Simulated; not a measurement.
# Zn2Ca4N4, r2SCAN: a self-consistent calculation at fixed positions

Program: an electronic-structure code (development build), plane waves with its own PAW datasets. The cell is strained, with displaced atoms. It was generated, and needn't be a real material.

## Input

Lengths are in Å, energies in eV and positions fractional. Keys for the starting density, mixing and convergence are left out.

```yaml
crystal:
  lattice:
    - [-0.037824, 7.303762, 0.153977]
    - [3.549642, -0.018912, -0.000447]
    - [1.766155, 1.680508, -6.228417]
  atoms:
    - { symbol: Zn, position: [0.00122, 0.01674, 0.996329] }
    - { symbol: Zn, position: [0.497784, 0.001313, 0.003157] }
    - { symbol: Ca, position: [0.171524, 0.33551, 0.327957] }
    - { symbol: Ca, position: [0.668759, 0.332921, 0.32258] }
    - { symbol: Ca, position: [0.329696, 0.664565, 0.673277] }
    - { symbol: Ca, position: [0.830553, 0.655622, 0.677235] }
    - { symbol: "N", position: [0.075459, 0.157842, 0.708611] }
    - { symbol: "N", position: [0.576468, 0.143516, 0.70761] }
    - { symbol: "N", position: [0.432455, 0.837888, 0.289986] }
    - { symbol: "N", position: [0.931992, 0.856779, 0.288911] }
kpoints:
  mp_grid: { grid: [3, 5, 3], shift: [0.5, 0.0, 0.0] }
magnetization:
  spin_polarized: false
scf:
  occupations: { method: fermi_dirac, width: 0.0442 }
  lower_state_search: "off"
hamiltonian:
  pseudopotentials: { kind: paw }
  xc: r2scan
basis:
  ecutwfc: 500
```

## Result

- Free energy: -15485.8317 eV per cell, -1548.5832 eV per atom (its zero depends on the PAW datasets)
- Energy extrapolated to zero smearing: -15485.8317 eV per cell
- Valence electrons: 84
- k-points at the start of the run: 23
- Spin: not polarised

Electrons near each atom are the smooth valence density's integral over a sphere (radii in Å: Zn 1.40, Ca 1.40, N 1.02). The spheres may overlap, only waves up to 11 Å⁻¹ are summed, and the values aren't ionic charges.

| Atom | Electrons |
|---|---|
| Zn 1 | 12.07 |
| Zn 2 | 12.04 |
| Ca 3 | 8.57 |
| Ca 4 | 8.56 |
| Ca 5 | 8.57 |
| Ca 6 | 8.56 |
| N 7 | 4.87 |
| N 8 | 4.82 |
| N 9 | 4.87 |
| N 10 | 4.83 |

Long-wave Fourier components of the smooth valence density, as the integral over the cell of the density times exp(-iG·r), in electrons:

| h k l | d, Å | Re | Im |
|---|---|---|---|
| 1 0 0 | 7.089 | -0.08 | -0.29 |
| 0 0 1 | 6.262 | 1.39 | 0.02 |
| 1 0 1 | 5.382 | 0.04 | 0.86 |
| 1 0 -1 | 4.215 | 0.07 | -0.51 |
| 2 0 0 | 3.545 | 14.6 | -0.38 |
| 2 0 1 | 3.464 | 14.9 | -0.24 |
| 0 1 0 | 3.415 | 14.1 | -1.21 |
| 0 1 1 | 3.415 | 15.0 | -1.06 |
| 1 -1 0 | 3.172 | -0.28 | 1.20 |
| 1 0 2 | 3.160 | 0.15 | 0.15 |
| 1 1 1 | 3.146 | 0.40 | -1.43 |
| 0 0 2 | 3.131 | -9.92 | -0.11 |
| 1 -1 -1 | 3.011 | -0.07 | 0.47 |
| 1 1 0 | 2.990 | 0.08 | -1.22 |

This state isn't known to be the ground state.
